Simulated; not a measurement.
# O6Cr2, PBE with spin-orbit coupling: a self-consistent calculation at fixed positions

Program: an electronic-structure code (development build), plane waves with its own PAW datasets. The cell is strained, with displaced atoms. It was generated, and needn't be a real material.

## Input

Lengths are in Å, energies in eV and positions fractional. Keys for the starting density, mixing and convergence are left out.

```yaml
crystal:
  lattice:
    - [2.33159419, 4.24510595, 0.06223762]
    - [2.30528762, -4.23038325, 0.01476929]
    - [-0.09234719, -0.0318582, -5.67835708]
  atoms:
    - { symbol: O, position: [0.1537445, 0.47467925, 0.74236864] }
    - { symbol: O, position: [0.46359169, 0.16241275, 0.24653473] }
    - { symbol: Cr, position: [0.93190905, 0.13785713, 0.77621517] }
    - { symbol: Cr, position: [0.08547369, 0.90971061, 0.24010671] }
    - { symbol: O, position: [0.85723529, 0.86783422, 0.9841126] }
    - { symbol: O, position: [0.87719893, 0.88652539, 0.50960239] }
    - { symbol: O, position: [0.63831718, 0.19747845, 0.74292662] }
    - { symbol: O, position: [0.21689817, 0.6583329, 0.24077905] }
kpoints:
  mp_grid: { grid: [5, 5, 3], shift: [0.5, 0.5, 0.5] }
magnetization:
  noncollinear: true
  spin_orbit: true
scf:
  occupations: { method: fermi_dirac, width: 0.0164 }
hamiltonian:
  pseudopotentials: { kind: paw_fr }
  xc: pbe
basis:
  ecutwfc: 420
```

## Result

- Free energy: -10154.2698 eV per cell, -1269.2837 eV per atom (its zero depends on the PAW datasets)
- Energy extrapolated to zero smearing: -10154.2698 eV per cell
- Valence electrons: 64
- k-points at the start of the run: 38
- Spin: spinor wavefunctions, with every site's spin moment under 0.01 μB

Electrons near each atom are the smooth valence density's integral over a sphere (radii in Å: O 0.95, Cr 1.40). The spheres may overlap, only waves up to 11 Å⁻¹ are summed, and the values aren't ionic charges.

| Atom | Electrons |
|---|---|
| O 1 | 6.07 |
| O 2 | 5.68 |
| Cr 3 | 17.57 |
| Cr 4 | 16.22 |
| O 5 | 5.82 |
| O 6 | 5.63 |
| O 7 | 5.63 |
| O 8 | 5.58 |

Long-wave Fourier components of the smooth valence density, as its integral over the cell times exp(-iG·r), in electrons:

| h k l | d, Å | Re | Im |
|---|---|---|---|
| 0 0 1 | 5.676 | 2.55 | 0.76 |
| 1 -1 0 | 4.237 | 4.68 | 1.14 |
| 1 0 0 | 4.077 | 21.5 | 0.17 |
| 0 1 0 | 4.056 | 19.8 | -0.92 |
| 1 -1 -1 | 3.414 | 24.2 | 2.46 |
| 1 -1 1 | 3.378 | -22.7 | -0.63 |
| 1 0 -1 | 3.366 | 16.5 | -3.66 |
| 0 1 -1 | 3.337 | -15.9 | 4.30 |
| 0 1 1 | 3.264 | 18.1 | -4.46 |
| 1 0 1 | 3.259 | -13.4 | 4.52 |
| 0 0 2 | 2.838 | -25.6 | 0.65 |
| 2 -1 0 | 2.419 | 8.75 | 14.5 |
| 1 -2 0 | 2.406 | 6.93 | -13.9 |
| 1 -1 -2 | 2.370 | 14.5 | -1.03 |

This state isn't known to be the ground state.
